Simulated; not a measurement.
# HoN, r2SCAN +U: a self-consistent calculation at fixed positions

Program: an electronic-structure code (development build), plane waves with its own PAW datasets. The cell is a known structure type with other elements put in, then strained and with its atoms displaced. It was generated, and needn't be a real material.

## Input

Lengths are in Å, energies in eV and positions fractional. Keys for the starting density, mixing and convergence are left out.

```yaml
crystal:
  lattice:
    - [-0.021496, 2.412997, 2.427845]
    - [2.378183, -0.000984, 2.407334]
    - [2.411388, 2.425691, -0.03419]
  atoms:
    - { symbol: Ho, position: [0.991794, 0.007984, 0.966715] }
    - { symbol: "N", position: [0.473262, 0.500909, 0.507977] }
kpoints:
  mp_grid: { grid: [6, 6, 6], shift: [0.0, 0.0, 0.0] }
magnetization:
  spin_polarized: true
scf:
  occupations: { method: fermi_dirac, width: 0.0435 }
hamiltonian:
  pseudopotentials: { kind: paw }
  xc: r2scan
  hubbard:
    projectors: all-electron-ortho-atomic
    sites: [{ species: Ho, l: f, u_eff: 2.52 }]
basis:
  ecutwfc: 500
```

## Result

- Free energy: -11720.5523 eV per cell, -5860.2761 eV per atom (its zero depends on the PAW datasets)
- Energy extrapolated to zero smearing: -11720.5523 eV per cell
- Valence electrons: 26
- k-points at the start of the run: 112
- Spin: collinear
- Total spin moment of the cell: about 4.0 μB

Electrons near each atom are the smooth valence density's integral over a sphere (radii in Å: Ho 1.40, N 1.02). The spheres may overlap, only waves up to 11 Å⁻¹ are summed, and the values aren't ionic charges. The spin moments are the program's own, from other spheres that don't overlap.

| Atom | Electrons | Spin moment, μB |
|---|---|---|
| Ho 1 | 18.98 | 3.96 |
| N 2 | 4.91 | -0.05 |

Eigenvalues of the Hubbard occupation matrices (spin up; spin down):

- Ho 1 4f: 1.00 1.00 1.00 1.00 1.00 1.00 1.00; 0.00 0.01 0.02 0.02 1.00 1.00 1.00

Long-wave Fourier components of the smooth valence density, as its integral over the cell times exp(-iG·r), in electrons:

| h k l | d, Å | Re | Im |
|---|---|---|---|
| 0 0 1 | 2.825 | 9.23 | 2.85 |
| 1 0 0 | 2.805 | 9.50 | 0.10 |
| 0 1 0 | 2.774 | 9.39 | -0.62 |
| 1 1 1 | 2.772 | 9.14 | 2.29 |
| 1 1 0 | 2.434 | 14.2 | 0.50 |
| 1 0 1 | 2.420 | 13.8 | 3.24 |
| 0 1 1 | 2.405 | 14.0 | 1.60 |
| 1 0 -1 | 1.730 | 8.91 | -0.86 |
| 0 1 -1 | 1.721 | 8.70 | -1.85 |
| 2 1 1 | 1.711 | 8.55 | 2.32 |
| 1 1 2 | 1.710 | 8.20 | 3.10 |
| 1 -1 0 | 1.702 | 8.71 | 1.00 |
| 1 2 1 | 1.692 | 8.58 | 1.31 |
| 1 1 -1 | 1.478 | 4.73 | -1.38 |

This state isn't known to be the ground state. An open f shell has many self-consistent states, and a run often ends in a higher one.
